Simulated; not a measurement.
# Ge2ScNi2, PBE: a self-consistent calculation at fixed positions

Program: an electronic-structure code (development build), plane waves with its own PAW datasets. The cell is a known structure type with other elements put in, then strained and with its atoms displaced. It was generated, and needn't be a real material.

## Input

Lengths are in Å, energies in eV and positions fractional. Keys for the starting density, mixing and convergence are left out.

```yaml
crystal:
  lattice:
    - [0.006103, 3.953237, 0.002179]
    - [3.934569, 0.006103, -0.004463]
    - [1.975539, 1.977129, -4.619134]
  atoms:
    - { symbol: Ge, position: [0.376533, 0.367525, 0.251444] }
    - { symbol: Ge, position: [0.623468, 0.644456, 0.739054] }
    - { symbol: Sc, position: [0.997746, 0.000767, 0.003905] }
    - { symbol: Ni, position: [0.75922, 0.244196, 0.492581] }
    - { symbol: Ni, position: [0.261741, 0.761074, 0.498833] }
kpoints:
  mp_grid: { grid: [5, 5, 4], shift: [0.5, 0.0, 0.0] }
magnetization:
  spin_polarized: false
scf:
  occupations: { method: fermi_dirac }
  lower_state_search: "off"
hamiltonian:
  pseudopotentials: { kind: paw }
  xc: pbe
basis:
  ecutwfc: 420
```

## Result

- Free energy: -22407.8142 eV per cell, -4481.5628 eV per atom (its zero depends on the PAW datasets)
- Energy extrapolated to zero smearing: -22407.7639 eV per cell
- Valence electrons: 75
- k-points at the start of the run: 51
- Spin: not polarised

Electrons near each atom are the smooth valence density's integral over a sphere (radii in Å: Ge 1.40, Sc 1.40, Ni 1.38). The spheres may overlap, only waves up to 11 Å⁻¹ are summed, and the values aren't ionic charges.

| Atom | Electrons |
|---|---|
| Ge 1 | 13.61 |
| Ge 2 | 13.62 |
| Sc 3 | 9.47 |
| Ni 4 | 18.14 |
| Ni 5 | 18.14 |

Long-wave Fourier components of the smooth valence density, as its integral over the cell times exp(-iG·r), in electrons:

| h k l | d, Å | Re | Im |
|---|---|---|---|
| 0 0 1 | 4.618 | -24.2 | -1.09 |
| 1 0 0 | 3.636 | -8.21 | 0.12 |
| 1 0 1 | 3.633 | -6.25 | -0.54 |
| 0 1 1 | 3.623 | -10.7 | -0.12 |
| 0 1 0 | 3.617 | -4.90 | 0.46 |
| 1 1 1 | 2.793 | -1.78 | 1.23 |
| 1 -1 0 | 2.784 | -1.94 | 2.12 |
| 1 0 -1 | 2.430 | 17.2 | -0.14 |
| 1 0 2 | 2.428 | 16.9 | 0.61 |
| 0 1 2 | 2.427 | 19.2 | 0.07 |
| 0 1 -1 | 2.422 | 17.6 | -0.76 |
| 1 1 2 | 2.391 | 28.8 | -0.89 |
| 1 1 0 | 2.389 | 27.6 | -1.88 |
| 1 -1 -1 | 2.387 | 29.7 | -1.60 |

This state isn't known to be the ground state.
